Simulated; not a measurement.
# Cr2O6Y2, r2SCAN: a self-consistent calculation at fixed positions

Program: an electronic-structure code (development build), plane waves with its own PAW datasets. The cell is a known structure type with other elements put in, at an estimated volume. It was generated, and needn't be a real material.

## Input

Lengths are in Å, energies in eV and positions fractional. Keys for the starting density, mixing and convergence are left out.

```yaml
crystal:
  lattice:
    - [0.0, 4.08635794, 4.08635794]
    - [4.08635794, 0.0, 4.08635794]
    - [4.08635794, 4.08635794, 0.0]
  atoms:
    - { symbol: Cr, position: [0.0, 0.0, 0.0], spin: 3.0 }
    - { symbol: Cr, position: [0.5, 0.5, 0.5], spin: -3.0 }
    - { symbol: O, position: [0.75, 0.25, 0.25] }
    - { symbol: O, position: [0.25, 0.75, 0.75] }
    - { symbol: O, position: [0.25, 0.75, 0.25] }
    - { symbol: O, position: [0.75, 0.25, 0.75] }
    - { symbol: O, position: [0.25, 0.25, 0.75] }
    - { symbol: O, position: [0.75, 0.75, 0.25] }
    - { symbol: "Y", position: [0.25, 0.25, 0.25] }
    - { symbol: "Y", position: [0.75, 0.75, 0.75] }
kpoints:
  mp_grid: { grid: [4, 4, 4], shift: [0.0, 0.0, 0.0] }
magnetization:
  spin_polarized: true
scf:
  occupations: { method: gaussian, width: 0.0154 }
hamiltonian:
  pseudopotentials: { kind: paw }
  xc: r2scan
basis:
  ecutwfc: 500
```

## Result

- Free energy: -17907.2207 eV per cell, -1790.7221 eV per atom (its zero depends on the PAW datasets)
- Energy extrapolated to zero smearing: -17907.2207 eV per cell
- Valence electrons: 86
- k-points at the start of the run: 8
- Spin: collinear
- Total spin moment of the cell: about 0.0 μB

Electrons near each atom are the smooth valence density's integral over a sphere (radii in Å: Cr 1.40, O 0.95, Y 1.40). The spheres may overlap, only waves up to 11 Å⁻¹ are summed, and the values aren't ionic charges. The spin moments are the program's own, from other spheres that don't overlap.

| Atom | Electrons | Spin moment, μB |
|---|---|---|
| Cr 1 | 13.64 | 2.46 |
| Cr 2 | 13.64 | -2.46 |
| O 3 | 5.65 | 0.00 |
| O 4 | 5.65 | 0.00 |
| O 5 | 5.65 | 0.00 |
| O 6 | 5.65 | 0.00 |
| O 7 | 5.65 | 0.00 |
| O 8 | 5.65 | 0.00 |
| Y 9 | 8.39 | 0.00 |
| Y 10 | 8.39 | 0.00 |

Long-wave Fourier components of the smooth valence density, as the integral over the cell of the density times exp(-iG·r), in electrons:

| h k l | d, Å | Re | Im |
|---|---|---|---|
| 0 1 1 | 4.086 | 18.7 | 0.00 |
| 1 0 1 | 4.086 | 18.7 | 0.00 |
| 1 1 0 | 4.086 | 18.7 | 0.00 |
| 0 1 -1 | 2.889 | 19.0 | 0.00 |
| 1 0 -1 | 2.889 | 19.0 | 0.00 |
| 1 1 2 | 2.889 | 19.0 | 0.00 |
| 1 2 1 | 2.889 | 19.0 | 0.00 |
| 1 -1 0 | 2.889 | 19.0 | 0.00 |
| 2 1 1 | 2.889 | 19.0 | 0.00 |
| 0 0 2 | 2.359 | -14.3 | 0.00 |
| 0 2 0 | 2.359 | -14.3 | 0.00 |
| 2 0 0 | 2.359 | -14.3 | 0.00 |
| 2 2 2 | 2.359 | -14.3 | 0.00 |
| 0 2 2 | 2.043 | 38.0 | 0.00 |

This state isn't known to be the ground state.
